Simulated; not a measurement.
# Se4I4As4, PBE: a self-consistent calculation at fixed positions

Program: an electronic-structure code (development build), plane waves with its own PAW datasets. The cell is a slab in vacuum. It was generated, and needn't be a real material.

## Input

Lengths are in Å, energies in eV and positions fractional. Keys for the starting density, mixing and convergence are left out.

```yaml
crystal:
  lattice:
    - [9.607685, 0.0, 0.0]
    - [0.01757, -4.181625, 0.0]
    - [0.0, 0.0, 26.8581776]
  atoms:
    - { symbol: Se, position: [0.162935, 0.018211, 0.40653465] }
    - { symbol: Se, position: [0.296024, 0.489114, 0.50384707] }
    - { symbol: Se, position: [0.805465, 0.968141, 0.34081458] }
    - { symbol: Se, position: [0.631952, 0.373257, 0.57724157] }
    - { symbol: I, position: [0.877877, 0.410053, 0.46368774] }
    - { symbol: I, position: [0.557269, 0.909198, 0.44618465] }
    - { symbol: I, position: [0.028937, 0.397975, 0.62160936] }
    - { symbol: I, position: [0.365259, 0.908696, 0.63848125] }
    - { symbol: As, position: [0.104926, 0.062513, 0.49211565] }
    - { symbol: As, position: [0.329359, 0.654653, 0.42915637] }
    - { symbol: As, position: [0.814946, 0.701644, 0.58797336] }
    - { symbol: As, position: [0.578678, 0.210266, 0.65918542] }
kpoints:
  mp_grid: { grid: [2, 4, 1], shift: [0.5, 0.0, 0.0] }
magnetization:
  spin_polarized: false
scf:
  occupations: { method: fermi_dirac }
hamiltonian:
  pseudopotentials: { kind: paw }
  xc: pbe
basis:
  ecutwfc: 420
efield:
  axis: 3
  dipole_correction: true
  amplitude: -0.151
```

## Result

- Free energy: -71348.7443 eV per cell, -5945.7287 eV per atom (its zero depends on the PAW datasets)
- Energy extrapolated to zero smearing: -71348.5891 eV per cell
- Valence electrons: 192
- k-points at the start of the run: 4
- Spin: not polarised

Electrons near each atom are the smooth valence density's integral over a sphere (radii in Å: Se 1.40, I 1.40, As 1.40). The spheres may overlap, only waves up to 11 Å⁻¹ are summed, and the values aren't ionic charges.

| Atom | Electrons |
|---|---|
| Se 1 | 15.09 |
| Se 2 | 15.18 |
| Se 3 | 14.49 |
| Se 4 | 15.11 |
| I 5 | 15.00 |
| I 6 | 15.09 |
| I 7 | 15.08 |
| I 8 | 15.09 |
| As 9 | 13.82 |
| As 10 | 14.43 |
| As 11 | 13.92 |
| As 12 | 13.90 |

Long-wave Fourier components of the smooth valence density, as the integral over the cell of the density times exp(-iG·r), in electrons:

| h k l | d, Å | Re | Im |
|---|---|---|---|
| 0 0 1 | 26.858 | -156 | 14.0 |
| 0 0 2 | 13.429 | 73.6 | -13.7 |
| 1 0 0 | 9.608 | -2.25 | -1.47 |
| 1 0 1 | 9.046 | -3.50 | -7.11 |
| 1 0 -1 | 9.046 | 2.12 | 20.3 |
| 0 0 3 | 8.953 | 2.57 | -4.13 |
| 1 0 2 | 7.814 | 18.9 | -3.11 |
| 1 0 -2 | 7.814 | -6.38 | -29.4 |
| 0 0 4 | 6.715 | -33.8 | 30.0 |
| 1 0 3 | 6.550 | -35.6 | 21.3 |
| 1 0 -3 | 6.550 | 18.7 | 18.7 |
| 1 0 4 | 5.504 | 40.3 | -29.4 |
| 1 0 -4 | 5.504 | -29.9 | 1.08 |
| 0 0 5 | 5.372 | 21.8 | -48.6 |

This state isn't known to be the ground state.
